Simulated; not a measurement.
# WFeBa2O6, r2SCAN: a self-consistent calculation at fixed positions

Program: an electronic-structure code (development build), plane waves with its own PAW datasets. The cell is strained, with displaced atoms. It was generated, and needn't be a real material.

## Input

Lengths are in Å, energies in eV and positions fractional. Keys for the starting density, mixing and convergence are left out.

```yaml
crystal:
  lattice:
    - [-2.906788, 2.892836, 4.1056]
    - [2.85991, -2.913423, 4.086979]
    - [2.90079, 2.907424, -4.120181]
  atoms:
    - { symbol: W, position: [0.008024, 0.002583, 0.997115], spin: 1.0 }
    - { symbol: Fe, position: [0.505567, 0.490796, 0.000141], spin: -4.0 }
    - { symbol: Ba, position: [0.755614, 0.262159, 0.507677] }
    - { symbol: Ba, position: [0.25024, 0.744373, 0.496003] }
    - { symbol: O, position: [0.230603, 0.23431, 0.463405] }
    - { symbol: O, position: [0.234001, 0.756762, 0.983216] }
    - { symbol: O, position: [0.768572, 0.783838, 0.543937] }
    - { symbol: O, position: [0.767123, 0.241285, 0.998693] }
    - { symbol: O, position: [0.23787, 0.236392, 0.987693] }
    - { symbol: O, position: [0.755975, 0.764219, 0.994368] }
kpoints:
  mp_grid: { grid: [4, 4, 5], shift: [0.5, 0.0, 0.0] }
magnetization:
  spin_polarized: true
  magnetic_field: 217.06
scf:
  occupations: { method: fermi_dirac, width: 0.0135 }
hamiltonian:
  pseudopotentials: { kind: paw }
  xc: r2scan
basis:
  ecutwfc: 500
```

## Result

- Free energy: -30234.4166 eV per cell, -3023.4417 eV per atom (its zero depends on the PAW datasets)
- Energy extrapolated to zero smearing: -30234.4159 eV per cell
- Valence electrons: 86
- k-points at the start of the run: 40
- Spin: collinear
- Total spin moment of the cell: about 4.0 μB

Electrons near each atom are the smooth valence density's integral over a sphere (radii in Å: W 1.40, Fe 1.40, Ba 1.40, O 0.95). The spheres may overlap, only waves up to 11 Å⁻¹ are summed, and the values aren't ionic charges. The spin moments are the program's own, from other spheres that don't overlap.

| Atom | Electrons | Spin moment, μB |
|---|---|---|
| W 1 | 13.46 | -0.04 |
| Fe 2 | 15.25 | 3.52 |
| Ba 3 | 7.38 | 0.00 |
| Ba 4 | 7.38 | 0.00 |
| O 5 | 5.77 | 0.05 |
| O 6 | 5.76 | 0.05 |
| O 7 | 5.80 | 0.04 |
| O 8 | 5.76 | 0.07 |
| O 9 | 5.77 | 0.06 |
| O 10 | 5.73 | 0.06 |

Long-wave Fourier components of the smooth valence density, as its integral over the cell times exp(-iG·r), in electrons:

| h k l | d, Å | Re | Im |
|---|---|---|---|
| 0 1 -1 | 4.745 | -0.22 | -1.25 |
| 1 0 -1 | 4.738 | -0.67 | -0.20 |
| 1 0 0 | 4.723 | -0.09 | 0.00 |
| 0 1 0 | 4.687 | -0.84 | -1.02 |
| 1 1 -1 | 4.096 | 22.0 | -0.68 |
| 1 -1 0 | 4.092 | 22.0 | -0.60 |
| 0 0 1 | 4.083 | 22.3 | 1.71 |
| 1 1 -2 | 2.909 | 15.7 | -0.61 |
| 2 0 -1 | 2.901 | 15.6 | -0.78 |
| 1 -1 1 | 2.900 | 15.8 | -1.25 |
| 0 2 -1 | 2.888 | 15.3 | 0.88 |
| 1 -1 -1 | 2.880 | 15.6 | -1.72 |
| 1 1 0 | 2.875 | 15.6 | -0.11 |
| 2 1 -2 | 2.478 | -4.37 | -0.74 |

This state isn't known to be the ground state.
